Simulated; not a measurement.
# S2HoK, PBE: a self-consistent calculation at fixed positions

Program: an electronic-structure code (development build), plane waves with its own PAW datasets. The cell is a known structure type with other elements put in, then strained and with its atoms displaced. It was generated, and needn't be a real material.

## Input

Lengths are in Å, energies in eV and positions fractional. Keys for the starting density, mixing and convergence are left out.

```yaml
crystal:
  lattice:
    - [1.929557, 3.46043, -0.073093]
    - [-2.031412, 3.519236, -0.053428]
    - [-2.034489, 1.055129, 7.463016]
  atoms:
    - { symbol: S, position: [0.21021, 0.564025, 0.702496] }
    - { symbol: S, position: [0.781104, 0.473544, 0.289887] }
    - { symbol: Ho, position: [0.52724, 0.980639, 0.513318] }
    - { symbol: K, position: [0.025546, 0.991997, 0.001183] }
kpoints:
  mp_grid: { grid: [5, 5, 3], shift: [0.5, 0.5, 0.0] }
magnetization:
  spin_polarized: false
scf:
  occupations: { method: fermi_dirac }
  lower_state_search: "off"
hamiltonian:
  pseudopotentials: { kind: paw }
  xc: pbe
basis:
  ecutwfc: 420
```

## Result

- Free energy: -14665.4867 eV per cell, -3666.3717 eV per atom (its zero depends on the PAW datasets)
- Energy extrapolated to zero smearing: -14665.1437 eV per cell
- Valence electrons: 42
- k-points at the start of the run: 38
- Spin: not polarised

Electrons near each atom are the smooth valence density's integral over a sphere (radii in Å: S 1.32, Ho 1.40, K 1.40). The spheres may overlap, only waves up to 11 Å⁻¹ are summed, and the values aren't ionic charges.

| Atom | Electrons |
|---|---|
| S 1 | 5.41 |
| S 2 | 5.30 |
| Ho 3 | 18.91 |
| K 4 | 7.87 |

Long-wave Fourier components of the smooth valence density, as the integral over the cell of the density times exp(-iG·r), in electrons:

| h k l | d, Å | Re | Im |
|---|---|---|---|
| 0 0 1 | 7.470 | -14.1 | 1.44 |
| 0 0 2 | 3.735 | 14.9 | -2.96 |
| 1 1 0 | 3.465 | -8.67 | 0.08 |
| 0 1 1 | 3.442 | -9.11 | -0.33 |
| 1 0 0 | 3.348 | -7.32 | 1.61 |
| 0 1 0 | 3.339 | 13.8 | 2.77 |
| 1 1 1 | 3.295 | 13.6 | -2.15 |
| 1 0 -1 | 3.279 | 13.5 | -2.12 |
| 1 1 -1 | 3.010 | 23.7 | -0.65 |
| 0 1 2 | 2.949 | 23.4 | -0.79 |
| 1 0 1 | 2.872 | 21.8 | -3.86 |
| 0 1 -1 | 2.765 | -5.43 | -2.69 |
| 1 0 -2 | 2.745 | -6.68 | -0.64 |
| 1 1 2 | 2.704 | -5.68 | 2.04 |

This state isn't known to be the ground state. Spin polarisation was switched off, and a magnetic state may lie much lower.
